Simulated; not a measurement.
# Cs4O8Li2V2, PBE: a self-consistent calculation at fixed positions

Program: an electronic-structure code (development build), plane waves with its own PAW datasets. The cell matches entry 1536671 of the Crystallography Open Database, at 1.032 times its volume per atom.

## Input

Lengths are in Å, energies in eV and positions fractional. Keys for the starting density, mixing and convergence are left out.

```yaml
crystal:
  lattice:
    - [6.168809, 0.0, 0.0]
    - [3.084405, -6.176893, 0.0]
    - [0.0, 0.0, -8.240236]
  atoms:
    - { symbol: Cs, position: [0.3936, 0.2128, 0.0489] }
    - { symbol: Cs, position: [0.6064, 0.7872, 0.5489] }
    - { symbol: O, position: [0.3626, 0.2748, 0.4132] }
    - { symbol: O, position: [0.6374, 0.7252, 0.9132] }
    - { symbol: O, position: [0.1024, 0.323, 0.7118] }
    - { symbol: O, position: [0.8976, 0.677, 0.2118] }
    - { symbol: O, position: [0.5746, 0.323, 0.7118] }
    - { symbol: O, position: [0.4254, 0.677, 0.2118] }
    - { symbol: Li, position: [0.8011, 0.3978, 0.8191] }
    - { symbol: Li, position: [0.1989, 0.6022, 0.3191] }
    - { symbol: Cs, position: [0.9317, 0.1366, 0.4074] }
    - { symbol: Cs, position: [0.0683, 0.8634, 0.9074] }
    - { symbol: O, position: [0.1617, 0.6766, 0.5609] }
    - { symbol: O, position: [0.8383, 0.3234, 0.0609] }
    - { symbol: V, position: [0.302, 0.396, 0.6059] }
    - { symbol: V, position: [0.698, 0.604, 0.1059] }
kpoints:
  mp_grid: { grid: [3, 3, 3], shift: [0.0, 0.5, 0.5] }
magnetization:
  spin_polarized: false
scf:
  occupations: { method: fermi_dirac }
  lower_state_search: "off"
hamiltonian:
  pseudopotentials: { kind: paw }
  xc: pbe
basis:
  ecutwfc: 420
```

## Result

- Free energy: -33473.0268 eV per cell, -2092.0642 eV per atom (its zero depends on the PAW datasets)
- Energy extrapolated to zero smearing: -33473.0268 eV per cell
- Valence electrons: 116
- k-points at the start of the run: 8
- Spin: not polarised

Electrons near each atom are the smooth valence density's integral over a sphere (radii in Å: Cs 1.40, O 0.95, Li 1.40, V 1.40). The spheres may overlap, only waves up to 11 Å⁻¹ are summed, and the values aren't ionic charges.

| Atom | Electrons |
|---|---|
| Cs 1 | 6.70 |
| Cs 2 | 6.70 |
| O 3 | 5.65 |
| O 4 | 5.65 |
| O 5 | 5.66 |
| O 6 | 5.66 |
| O 7 | 5.66 |
| O 8 | 5.66 |
| Li 9 | 3.52 |
| Li 10 | 3.52 |
| Cs 11 | 6.70 |
| Cs 12 | 6.70 |
| O 13 | 5.65 |
| O 14 | 5.65 |
| V 15 | 14.26 |
| V 16 | 14.26 |

Long-wave Fourier components of the smooth valence density, as its integral over the cell times exp(-iG·r), in electrons:

| h k l | d, Å | Re | Im |
|---|---|---|---|
| 0 1 0 | 6.177 | -27.2 | 0.00 |
| 1 0 0 | 5.519 | -6.38 | 0.00 |
| 1 1 0 | 5.519 | -6.38 | 0.00 |
| 0 1 1 | 4.942 | 12.2 | 10.4 |
| 0 1 -1 | 4.942 | -12.2 | 10.4 |
| 1 0 1 | 4.585 | 9.22 | 23.1 |
| 1 0 -1 | 4.585 | -9.22 | 23.1 |
| 1 1 1 | 4.585 | -9.22 | -23.1 |
| 1 1 -1 | 4.585 | 9.22 | -23.1 |
| 0 0 2 | 4.120 | 7.35 | -20.1 |
| 0 1 2 | 3.428 | 6.03 | 20.5 |
| 0 1 -2 | 3.428 | 6.03 | -20.5 |
| 1 2 0 | 3.425 | 17.1 | 0.00 |
| 1 -1 0 | 3.425 | 17.1 | 0.00 |

This state isn't known to be the ground state.
